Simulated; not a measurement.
# Ir4S8, a composed functional: a self-consistent calculation at fixed positions

Program: an electronic-structure code (development build), plane waves with its own PAW datasets. The cell is a known structure type with other elements put in, at an estimated volume. It was generated, and needn't be a real material.

## Input

Lengths are in Å, energies in eV and positions fractional. Keys for the starting density, mixing and convergence are left out.

```yaml
crystal:
  lattice:
    - [5.59713635, 0.0, 0.0]
    - [0.0, 5.59713635, 0.0]
    - [0.0, 0.0, 5.59713635]
  atoms:
    - { symbol: Ir, position: [0.0, 0.0, 0.0] }
    - { symbol: Ir, position: [0.5, 0.0, 0.5] }
    - { symbol: Ir, position: [0.5, 0.5, 0.0] }
    - { symbol: Ir, position: [0.0, 0.5, 0.5] }
    - { symbol: S, position: [0.384, 0.384, 0.384] }
    - { symbol: S, position: [0.116, 0.616, 0.884] }
    - { symbol: S, position: [0.884, 0.116, 0.616] }
    - { symbol: S, position: [0.616, 0.884, 0.116] }
    - { symbol: S, position: [0.616, 0.616, 0.616] }
    - { symbol: S, position: [0.884, 0.384, 0.116] }
    - { symbol: S, position: [0.116, 0.884, 0.384] }
    - { symbol: S, position: [0.384, 0.116, 0.884] }
kpoints:
  mp_grid: { grid: [3, 3, 3], shift: [0.0, 0.0, 0.0] }
magnetization:
  spin_polarized: false
scf:
  occupations: { method: fermi_dirac }
  lower_state_search: "off"
hamiltonian:
  pseudopotentials: { kind: paw }
  xc: { exchange: r2scan, correlation: pbe }
basis:
  ecutwfc: 500
```

## Result

- Free energy: -55038.0212 eV per cell, -4586.5018 eV per atom (its zero depends on the PAW datasets)
- Energy extrapolated to zero smearing: -55037.9008 eV per cell
- Valence electrons: 116
- k-points at the start of the run: 4
- Spin: not polarised

Electrons near each atom are the smooth valence density's integral over a sphere (radii in Å: Ir 1.40, S 1.32). The spheres may overlap, only waves up to 11 Å⁻¹ are summed, and the values aren't ionic charges.

| Atom | Electrons |
|---|---|
| Ir 1 | 16.43 |
| Ir 2 | 16.43 |
| Ir 3 | 16.43 |
| Ir 4 | 16.43 |
| S 5 | 5.75 |
| S 6 | 5.75 |
| S 7 | 5.75 |
| S 8 | 5.75 |
| S 9 | 5.75 |
| S 10 | 5.75 |
| S 11 | 5.75 |
| S 12 | 5.75 |

Long-wave Fourier components of the smooth valence density, as its integral over the cell times exp(-iG·r), in electrons:

| h k l | d, Å | Re | Im |
|---|---|---|---|
| 1 1 1 | 3.232 | 33.1 | 0.00 |
| 1 1 -1 | 3.232 | 33.1 | 0.00 |
| 1 -1 1 | 3.232 | 33.1 | 0.00 |
| 1 -1 -1 | 3.232 | 33.1 | 0.00 |
| 0 0 2 | 2.799 | 39.0 | 0.00 |
| 0 2 0 | 2.799 | 39.0 | 0.00 |
| 2 0 0 | 2.799 | 39.0 | 0.00 |
| 0 2 1 | 2.503 | 9.28 | 0.00 |
| 0 2 -1 | 2.503 | -9.28 | 0.00 |
| 1 0 2 | 2.503 | 9.28 | 0.00 |
| 1 0 -2 | 2.503 | -9.28 | 0.00 |
| 2 1 0 | 2.503 | 9.28 | 0.00 |
| 2 -1 0 | 2.503 | -9.28 | 0.00 |
| 1 1 2 | 2.285 | -5.40 | 0.00 |

This state isn't known to be the ground state.
